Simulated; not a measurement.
# ZrAu, r2SCAN: a self-consistent calculation at fixed positions

Program: an electronic-structure code (development build), plane waves with its own PAW datasets. The cell is a crystal's, with a point defect. It was generated, and needn't be a real material.

## Input

Lengths are in Å, energies in eV and positions fractional. Keys for the starting density, mixing and convergence are left out.

```yaml
crystal:
  lattice:
    - [0.011894, 3.345634, -0.037196]
    - [3.27826, 0.011894, 0.046095]
    - [1.564072, 1.744129, -5.664331]
  atoms:
    - { symbol: Zr, position: [0.368345, 0.403394, 0.30152] }
    - { symbol: Au, position: [0.948912, 0.054977, 0.012217] }
kpoints:
  mp_grid: { grid: [6, 6, 3], shift: [0.0, 0.0, 0.0] }
magnetization:
  spin_polarized: false
scf:
  occupations: { method: fermi_dirac, width: 0.0518 }
  lower_state_search: "off"
hamiltonian:
  pseudopotentials: { kind: paw }
  xc: r2scan
basis:
  ecutwfc: 500
```

## Result

- Free energy: -17357.3947 eV per cell, -8678.6974 eV per atom (its zero depends on the PAW datasets)
- Energy extrapolated to zero smearing: -17357.3799 eV per cell
- Valence electrons: 31
- k-points at the start of the run: 56
- Spin: not polarised

Electrons near each atom are the smooth valence density's integral over a sphere (radii in Å: Zr 1.40, Au 1.40). The spheres may overlap, only waves up to 11 Å⁻¹ are summed, and the values aren't ionic charges.

| Atom | Electrons |
|---|---|
| Zr 1 | 9.88 |
| Au 2 | 17.86 |

Long-wave Fourier components of the smooth valence density, as its integral over the cell times exp(-iG·r), in electrons:

| h k l | d, Å | Re | Im |
|---|---|---|---|
| 0 0 1 | 5.666 | 13.5 | -10.3 |
| 1 0 1 | 3.228 | 9.00 | 8.43 |
| 1 0 0 | 3.188 | 7.45 | -0.50 |
| 0 1 0 | 3.172 | 6.51 | -7.56 |
| 0 1 1 | 3.124 | 9.27 | 0.73 |
| 0 0 2 | 2.833 | 6.31 | 1.49 |
| 1 0 2 | 2.533 | 14.4 | 2.46 |
| 0 1 -1 | 2.511 | 13.2 | -5.36 |
| 1 0 -1 | 2.476 | 13.0 | 1.90 |
| 0 1 2 | 2.441 | 12.8 | -4.75 |
| 1 1 1 | 2.350 | 12.6 | -2.73 |
| 1 -1 0 | 2.332 | 10.9 | 6.39 |
| 1 -1 1 | 2.184 | 6.30 | 0.80 |
| 1 1 0 | 2.174 | 8.49 | 3.47 |

This state isn't known to be the ground state.
